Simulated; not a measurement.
# Ni3Al3Tb3, r2SCAN: a self-consistent calculation at fixed positions

Program: an electronic-structure code (development build), plane waves with its own PAW datasets. The cell is strained, with displaced atoms. It was generated, and needn't be a real material.

## Input

Lengths are in Å, energies in eV and positions fractional. Keys for the starting density, mixing and convergence are left out.

```yaml
crystal:
  lattice:
    - [7.0954, -0.048138, -0.119925]
    - [-3.589389, 5.854993, -0.029103]
    - [-0.069093, -0.059252, 3.995075]
  atoms:
    - { symbol: Ni, position: [0.017714, 0.012148, 0.486939] }
    - { symbol: Al, position: [0.251215, 0.024993, 0.007753] }
    - { symbol: Al, position: [0.758285, 0.777285, 0.9942] }
    - { symbol: Al, position: [0.03699, 0.270031, 0.988161] }
    - { symbol: Ni, position: [0.334372, 0.646242, 0.976767] }
    - { symbol: Ni, position: [0.664699, 0.332256, 0.989159] }
    - { symbol: Tb, position: [0.564943, 0.000456, 0.502792] }
    - { symbol: Tb, position: [0.444242, 0.453073, 0.552915] }
    - { symbol: Tb, position: [0.976188, 0.541972, 0.510136] }
kpoints:
  mp_grid: { grid: [3, 3, 5], shift: [0.5, 0.0, 0.5] }
magnetization:
  spin_polarized: false
scf:
  occupations: { method: fermi_dirac }
  lower_state_search: standard
hamiltonian:
  pseudopotentials: { kind: paw }
  xc: r2scan
basis:
  ecutwfc: 500
```

## Result

- Free energy: -49014.8969 eV per cell, -5446.0997 eV per atom (its zero depends on the PAW datasets)
- Energy extrapolated to zero smearing: -49014.7169 eV per cell
- Valence electrons: 120
- k-points at the start of the run: 23
- Spin: not polarised

Electrons near each atom are the smooth valence density's integral over a sphere (radii in Å: Ni 1.38, Al 1.40, Tb 1.40). The spheres may overlap, only waves up to 11 Å⁻¹ are summed, and the values aren't ionic charges.

| Atom | Electrons |
|---|---|
| Ni 1 | 17.67 |
| Al 2 | 2.14 |
| Al 3 | 2.17 |
| Al 4 | 2.28 |
| Ni 5 | 17.81 |
| Ni 6 | 17.74 |
| Tb 7 | 16.86 |
| Tb 8 | 17.00 |
| Tb 9 | 16.89 |

Long-wave Fourier components of the smooth valence density, as its integral over the cell times exp(-iG·r), in electrons:

| h k l | d, Å | Re | Im |
|---|---|---|---|
| 1 -1 0 | 6.099 | -9.01 | 1.43 |
| 1 0 0 | 6.019 | -12.5 | 0.94 |
| 0 1 0 | 5.829 | -14.6 | -3.39 |
| 0 0 1 | 3.992 | -22.1 | 7.85 |
| 2 -1 0 | 3.546 | 29.0 | -23.8 |
| 1 -2 0 | 3.429 | 28.4 | 11.1 |
| 1 0 -1 | 3.398 | -19.8 | 4.70 |
| 1 1 0 | 3.387 | 27.6 | 12.1 |
| 1 -1 -1 | 3.361 | -13.5 | 0.04 |
| 0 1 -1 | 3.341 | -18.5 | 7.49 |
| 1 -1 1 | 3.319 | -16.0 | 1.45 |
| 1 0 1 | 3.260 | -15.8 | -7.12 |
| 0 1 1 | 3.248 | -18.2 | -7.32 |
| 2 -2 0 | 3.049 | 24.0 | 2.74 |

This state isn't known to be the ground state.
